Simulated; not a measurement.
# Sb2NdNi2, r2SCAN: a self-consistent calculation at fixed positions

Program: an electronic-structure code (development build), plane waves with its own PAW datasets. The cell is strained, with displaced atoms. It was generated, and needn't be a real material.

## Input

Lengths are in Å, energies in eV and positions fractional. Keys for the starting density, mixing and convergence are left out.

```yaml
crystal:
  lattice:
    - [0.065592, 4.394436, -0.089042]
    - [4.266951, 0.065592, 0.094655]
    - [2.057126, 2.332687, -4.964455]
  atoms:
    - { symbol: Sb, position: [0.408872, 0.34566, 0.237144] }
    - { symbol: Sb, position: [0.613802, 0.625848, 0.785844] }
    - { symbol: Nd, position: [0.034059, 0.004694, 0.999889] }
    - { symbol: Ni, position: [0.733728, 0.336166, 0.480701] }
    - { symbol: Ni, position: [0.246076, 0.777155, 0.499261] }
kpoints:
  mp_grid: { grid: [5, 5, 4], shift: [0.0, 0.5, 0.0] }
magnetization:
  spin_polarized: false
scf:
  occupations: { method: fermi_dirac }
  lower_state_search: standard
hamiltonian:
  pseudopotentials: { kind: paw }
  xc: r2scan
basis:
  ecutwfc: 500
```

## Result

- Free energy: -32031.5848 eV per cell, -6406.3170 eV per atom (its zero depends on the PAW datasets)
- Energy extrapolated to zero smearing: -32031.3936 eV per cell
- Valence electrons: 80
- k-points at the start of the run: 51
- Spin: not polarised

Electrons near each atom are the smooth valence density's integral over a sphere (radii in Å: Sb 1.40, Nd 1.40, Ni 1.38). The spheres may overlap, only waves up to 11 Å⁻¹ are summed, and the values aren't ionic charges.

| Atom | Electrons |
|---|---|
| Sb 1 | 13.75 |
| Sb 2 | 13.70 |
| Nd 3 | 11.60 |
| Ni 4 | 17.83 |
| Ni 5 | 17.83 |

Long-wave Fourier components of the smooth valence density, as its integral over the cell times exp(-iG·r), in electrons:

| h k l | d, Å | Re | Im |
|---|---|---|---|
| 0 0 1 | 4.960 | -18.3 | -2.29 |
| 1 0 1 | 4.078 | -3.82 | 0.70 |
| 0 1 0 | 3.982 | -10.3 | 0.50 |
| 1 0 0 | 3.954 | -9.89 | -0.71 |
| 0 1 1 | 3.854 | -6.07 | -1.67 |
| 1 1 1 | 3.108 | -2.23 | 3.71 |
| 1 -1 0 | 3.011 | -0.90 | -15.0 |
| 1 0 2 | 2.696 | 10.8 | -3.98 |
| 0 1 -1 | 2.672 | 21.8 | -0.99 |
| 1 -1 1 | 2.646 | 25.8 | 10.8 |
| 1 1 0 | 2.637 | 30.2 | -8.63 |
| 1 1 2 | 2.630 | 34.5 | -6.05 |
| 1 0 -1 | 2.590 | 12.0 | -1.11 |
| 0 1 2 | 2.558 | 9.17 | -0.07 |

This state isn't known to be the ground state.
